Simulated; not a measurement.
# As12Ge4, PBE: a self-consistent calculation at fixed positions

Program: an electronic-structure code (development build), plane waves with its own PAW datasets. The cell is a slab in vacuum. It was generated, and needn't be a real material.

## Input

Lengths are in Å, energies in eV and positions fractional. Keys for the starting density, mixing and convergence are left out.

```yaml
crystal:
  lattice:
    - [5.561859, 0.0, 0.0]
    - [-0.570452, 5.54272, 0.0]
    - [0.0, 0.0, 21.316669]
  atoms:
    - { symbol: As, position: [0.178967, 0.824885, 0.067993] }
    - { symbol: As, position: [0.059379, 0.939442, 0.322716] }
    - { symbol: As, position: [0.114339, 0.335712, 0.204838] }
    - { symbol: As, position: [0.018672, 0.446818, 0.465972] }
    - { symbol: As, position: [0.677026, 0.884667, 0.206468] }
    - { symbol: As, position: [0.563751, 0.982203, 0.469404] }
    - { symbol: As, position: [0.707102, 0.282997, 0.19443] }
    - { symbol: As, position: [0.608535, 0.378334, 0.44727] }
    - { symbol: As, position: [0.232434, 0.222628, 0.051066] }
    - { symbol: As, position: [0.132869, 0.3188, 0.314265] }
    - { symbol: As, position: [0.78364, 0.753311, 0.053317] }
    - { symbol: As, position: [0.668614, 0.866787, 0.311468] }
    - { symbol: Ge, position: [0.709832, 0.282123, 0.06593] }
    - { symbol: Ge, position: [0.619234, 0.390808, 0.325656] }
    - { symbol: Ge, position: [0.190935, 0.804397, 0.192293] }
    - { symbol: Ge, position: [0.077092, 0.920158, 0.451615] }
kpoints:
  mp_grid: { grid: [3, 3, 1], shift: [0.5, 0.0, 0.0] }
magnetization:
  spin_polarized: false
scf:
  occupations: { method: fermi_dirac }
  lower_state_search: "off"
hamiltonian:
  pseudopotentials: { kind: paw }
  xc: pbe
basis:
  ecutwfc: 420
```

## Result

- Free energy: -75447.4782 eV per cell, -4715.4674 eV per atom (its zero depends on the PAW datasets)
- Energy extrapolated to zero smearing: -75447.3293 eV per cell
- Valence electrons: 236
- k-points at the start of the run: 5
- Spin: not polarised

Electrons near each atom are the smooth valence density's integral over a sphere (radii in Å: As 1.40, Ge 1.40). The spheres may overlap, only waves up to 11 Å⁻¹ are summed, and the values aren't ionic charges.

| Atom | Electrons |
|---|---|
| As 1 | 14.33 |
| As 2 | 14.54 |
| As 3 | 14.26 |
| As 4 | 13.94 |
| As 5 | 14.35 |
| As 6 | 13.97 |
| As 7 | 14.32 |
| As 8 | 14.26 |
| As 9 | 14.00 |
| As 10 | 14.38 |
| As 11 | 14.04 |
| As 12 | 14.40 |
| Ge 13 | 12.62 |
| Ge 14 | 12.71 |
| Ge 15 | 12.69 |
| Ge 16 | 12.60 |

Long-wave Fourier components of the smooth valence density, as its integral over the cell times exp(-iG·r), in electrons:

| h k l | d, Å | Re | Im |
|---|---|---|---|
| 0 0 1 | 21.317 | -8.20 | -145 |
| 0 0 2 | 10.658 | 7.85 | -1.03 |
| 0 0 3 | 7.106 | -6.65 | -39.5 |
| 0 1 0 | 5.543 | 18.3 | -15.0 |
| 1 0 0 | 5.533 | 18.9 | 15.5 |
| 0 1 1 | 5.364 | -6.96 | -5.27 |
| 0 1 -1 | 5.364 | 12.2 | 18.7 |
| 1 0 1 | 5.355 | 14.4 | -19.7 |
| 1 0 -1 | 5.355 | -6.53 | 5.45 |
| 0 0 4 | 5.329 | 36.5 | -9.04 |
| 0 1 2 | 4.918 | 4.11 | -1.80 |
| 0 1 -2 | 4.918 | -7.37 | 3.03 |
| 1 0 2 | 4.910 | -6.06 | -4.58 |
| 1 0 -2 | 4.910 | 3.66 | 0.27 |

This state isn't known to be the ground state.
